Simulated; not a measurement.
# Au2CsNi2, PBE: a self-consistent calculation at fixed positions

Program: an electronic-structure code (development build), plane waves with its own PAW datasets. The cell is a known structure type with other elements put in, then strained and with its atoms displaced. It was generated, and needn't be a real material.

## Input

Lengths are in Å, energies in eV and positions fractional. Keys for the starting density, mixing and convergence are left out.

```yaml
crystal:
  lattice:
    - [-0.042535, 3.944322, -0.043538]
    - [3.967592, -0.042535, -0.061755]
    - [2.06905, 2.025993, -6.649535]
  atoms:
    - { symbol: Au, position: [0.353858, 0.365241, 0.278933] }
    - { symbol: Au, position: [0.634607, 0.628389, 0.729925] }
    - { symbol: Cs, position: [0.99486, 0.996602, 0.004709] }
    - { symbol: Ni, position: [0.752527, 0.245671, 0.497003] }
    - { symbol: Ni, position: [0.242944, 0.761132, 0.497581] }
kpoints:
  mp_grid: { grid: [5, 5, 3], shift: [0.5, 0.0, 0.0] }
magnetization:
  spin_polarized: false
scf:
  occupations: { method: fermi_dirac }
  lower_state_search: "off"
hamiltonian:
  pseudopotentials: { kind: paw }
  xc: pbe
basis:
  ecutwfc: 420
```

## Result

- Free energy: -43646.6162 eV per cell, -8729.3232 eV per atom (its zero depends on the PAW datasets)
- Energy extrapolated to zero smearing: -43646.4950 eV per cell
- Valence electrons: 83
- k-points at the start of the run: 38
- Spin: not polarised

Electrons near each atom are the smooth valence density's integral over a sphere (radii in Å: Au 1.40, Cs 1.40, Ni 1.38). The spheres may overlap, only waves up to 11 Å⁻¹ are summed, and the values aren't ionic charges.

| Atom | Electrons |
|---|---|
| Au 1 | 18.03 |
| Au 2 | 17.99 |
| Cs 3 | 6.74 |
| Ni 4 | 17.66 |
| Ni 5 | 17.66 |

Long-wave Fourier components of the smooth valence density, as its integral over the cell times exp(-iG·r), in electrons:

| h k l | d, Å | Re | Im |
|---|---|---|---|
| 0 0 1 | 6.593 | -32.0 | -0.63 |
| 0 1 1 | 3.831 | -14.5 | 0.10 |
| 1 0 1 | 3.802 | -15.0 | -0.17 |
| 0 1 0 | 3.764 | -12.9 | -0.31 |
| 1 0 0 | 3.754 | -12.3 | -0.48 |
| 0 0 2 | 3.297 | 7.74 | 2.11 |
| 0 1 2 | 2.992 | 24.6 | -0.82 |
| 1 0 2 | 2.969 | 23.1 | -0.42 |
| 1 0 -1 | 2.902 | 21.4 | 1.43 |
| 0 1 -1 | 2.898 | 20.3 | 1.09 |
| 1 -1 0 | 2.827 | -1.54 | -0.55 |
| 1 1 1 | 2.766 | -1.93 | 0.42 |
| 1 -1 -1 | 2.604 | 23.0 | 0.35 |
| 1 -1 1 | 2.592 | 25.1 | 1.31 |

This state isn't known to be the ground state.
